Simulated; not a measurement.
# Li2P2H4O4, PBE: a self-consistent calculation at fixed positions

Program: an electronic-structure code (development build), plane waves with its own PAW datasets. The cell is a crystal's, with a point defect. It was generated, and needn't be a real material.

## Input

Lengths are in Å, energies in eV and positions fractional. Keys for the starting density, mixing and convergence are left out.

```yaml
crystal:
  lattice:
    - [-0.011999, 5.232955, 0.019173]
    - [4.730641, -2.627046, -0.002274]
    - [2.060863, -0.027065, -6.156039]
  atoms:
    - { symbol: Li, position: [0.244968, 0.993905, 0.981596] }
    - { symbol: P, position: [0.755691, 0.984683, 0.992106] }
    - { symbol: Li, position: [0.796584, 0.612823, 0.74882] }
    - { symbol: P, position: [0.195268, 0.389239, 0.270577] }
    - { symbol: H, position: [0.66982, 0.686815, 0.587591] }
    - { symbol: H, position: [0.976596, 0.327124, 0.412408] }
    - { symbol: H, position: [0.354175, 0.316615, 0.42961] }
    - { symbol: H, position: [0.04259, 0.716584, 0.57815] }
    - { symbol: O, position: [0.912208, 0.827623, 0.861342] }
    - { symbol: O, position: [0.08313, 0.171261, 0.149358] }
    - { symbol: O, position: [0.619267, 0.268408, 0.853095] }
    - { symbol: O, position: [0.343196, 0.706931, 0.154317] }
kpoints:
  mp_grid: { grid: [4, 4, 3], shift: [0.0, 0.0, 0.0] }
magnetization:
  spin_polarized: false
scf:
  occupations: { method: fermi_dirac }
  lower_state_search: "off"
hamiltonian:
  pseudopotentials: { kind: paw }
  xc: pbe
basis:
  ecutwfc: 420
```

## Result

- Free energy: -4247.8273 eV per cell, -353.9856 eV per atom (its zero depends on the PAW datasets)
- Energy extrapolated to zero smearing: -4247.7935 eV per cell
- Valence electrons: 44
- k-points at the start of the run: 26
- Spin: not polarised

Electrons near each atom are the smooth valence density's integral over a sphere (radii in Å: Li 1.40, P 1.39, H 0.66, O 0.95). The spheres may overlap, only waves up to 11 Å⁻¹ are summed, and the values aren't ionic charges.

| Atom | Electrons |
|---|---|
| Li 1 | 4.23 |
| P 2 | 4.86 |
| Li 3 | 7.15 |
| P 4 | 8.42 |
| H 5 | 0.55 |
| H 6 | 0.84 |
| H 7 | 0.76 |
| H 8 | 0.52 |
| O 9 | 5.72 |
| O 10 | 5.96 |
| O 11 | 5.59 |
| O 12 | 5.99 |

Long-wave Fourier components of the smooth valence density, as its integral over the cell times exp(-iG·r), in electrons:

| h k l | d, Å | Re | Im |
|---|---|---|---|
| 0 0 1 | 6.159 | 16.0 | -0.81 |
| 1 -1 0 | 4.523 | 5.56 | 0.65 |
| 1 0 0 | 4.515 | 4.86 | -0.48 |
| 0 1 0 | 4.483 | 2.91 | -0.05 |
| 0 1 1 | 4.334 | 4.56 | 1.84 |
| 1 -1 -1 | 3.973 | -14.6 | -0.68 |
| 1 0 1 | 3.940 | -14.3 | -0.54 |
| 1 0 -1 | 3.402 | 14.9 | 1.25 |
| 1 -1 1 | 3.388 | 15.5 | -0.16 |
| 0 1 -1 | 3.178 | 9.22 | -0.45 |
| 0 0 2 | 3.079 | -3.64 | 1.40 |
| 0 1 2 | 3.023 | 8.19 | 0.86 |
| 1 -1 -2 | 2.768 | -10.4 | -1.12 |
| 1 0 2 | 2.747 | -9.46 | -0.87 |

This state isn't known to be the ground state.
